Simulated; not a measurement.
# Ag2Cr2Se4, a composed functional: a self-consistent calculation at fixed positions

Program: an electronic-structure code (development build), plane waves with its own PAW datasets. The cell matches entry 1534300 of the Crystallography Open Database, at 0.962 times its volume per atom.

## Input

Lengths are in Å, energies in eV and positions fractional. Keys for the starting density, mixing and convergence are left out.

```yaml
crystal:
  lattice:
    - [1.81711351, 1.04910915, 6.98485208]
    - [-3.63422702, 2.09821831, 13.96970415]
    - [0.0, -2.09821831, 6.98485208]
  atoms:
    - { symbol: Ag, position: [0.148, 0.074, 0.148], spin: 0.0 }
    - { symbol: Ag, position: [0.148, 0.574, 0.148], spin: 0.0 }
    - { symbol: Cr, position: [0.0, 0.0, 0.0], spin: 3.0 }
    - { symbol: Cr, position: [0.0, 0.5, 0.0], spin: 3.0 }
    - { symbol: Se, position: [0.264, 0.132, 0.264], spin: 0.0 }
    - { symbol: Se, position: [0.264, 0.632, 0.264], spin: 0.0 }
    - { symbol: Se, position: [0.725, 0.3625, 0.725], spin: 0.0 }
    - { symbol: Se, position: [0.725, 0.8625, 0.725], spin: 0.0 }
kpoints:
  mp_grid: { grid: [6, 3, 6], shift: [0.5, 0.0, 0.5] }
magnetization:
  spin_polarized: true
scf:
  occupations: { method: methfessel_paxton, width: 0.14 }
hamiltonian:
  pseudopotentials: { kind: paw }
  xc: { exchange: slater, correlation: pbe }
basis:
  ecutwfc: 420
```

## Result

- Free energy: -42787.4817 eV per cell, -5348.4352 eV per atom (its zero depends on the PAW datasets)
- Energy extrapolated to zero smearing: -42787.4829 eV per cell
- Valence electrons: 130
- k-points at the start of the run: 33
- Spin: collinear
- Total spin moment of the cell: about 6.0 μB

Electrons near each atom are the smooth valence density's integral over a sphere (radii in Å: Ag 1.40, Cr 1.40, Se 1.40). The spheres may overlap, only waves up to 11 Å⁻¹ are summed, and the values aren't ionic charges. The spin moments are the program's own, from other spheres that don't overlap.

| Atom | Electrons | Spin moment, μB |
|---|---|---|
| Ag 1 | 17.98 | 0.01 |
| Ag 2 | 17.98 | 0.01 |
| Cr 3 | 13.50 | 2.64 |
| Cr 4 | 13.50 | 2.64 |
| Se 5 | 15.08 | -0.05 |
| Se 6 | 15.08 | -0.05 |
| Se 7 | 15.19 | -0.02 |
| Se 8 | 15.19 | -0.02 |

Long-wave Fourier components of the smooth valence density, as its integral over the cell times exp(-iG·r), in electrons:

| h k l | d, Å | Re | Im |
|---|---|---|---|
| 1 2 1 | 6.985 | 13.9 | -9.73 |
| 2 4 2 | 3.492 | 7.20 | 10.7 |
| 0 2 0 | 3.112 | 29.1 | -20.8 |
| 0 0 1 | 3.112 | 29.1 | -20.8 |
| 1 0 0 | 3.112 | 29.1 | -20.8 |
| 1 0 1 | 3.014 | -30.5 | -27.1 |
| 0 2 1 | 3.014 | -30.5 | -27.1 |
| 1 2 0 | 3.014 | -30.5 | -27.1 |
| 1 4 1 | 2.698 | 33.1 | 17.5 |
| 1 2 2 | 2.698 | 33.1 | 17.5 |
| 2 2 1 | 2.698 | 33.1 | 17.5 |
| 2 2 2 | 2.517 | -6.63 | 17.9 |
| 1 4 2 | 2.517 | -6.64 | 17.9 |
| 2 4 1 | 2.517 | -6.64 | 17.9 |

This state isn't known to be the ground state.
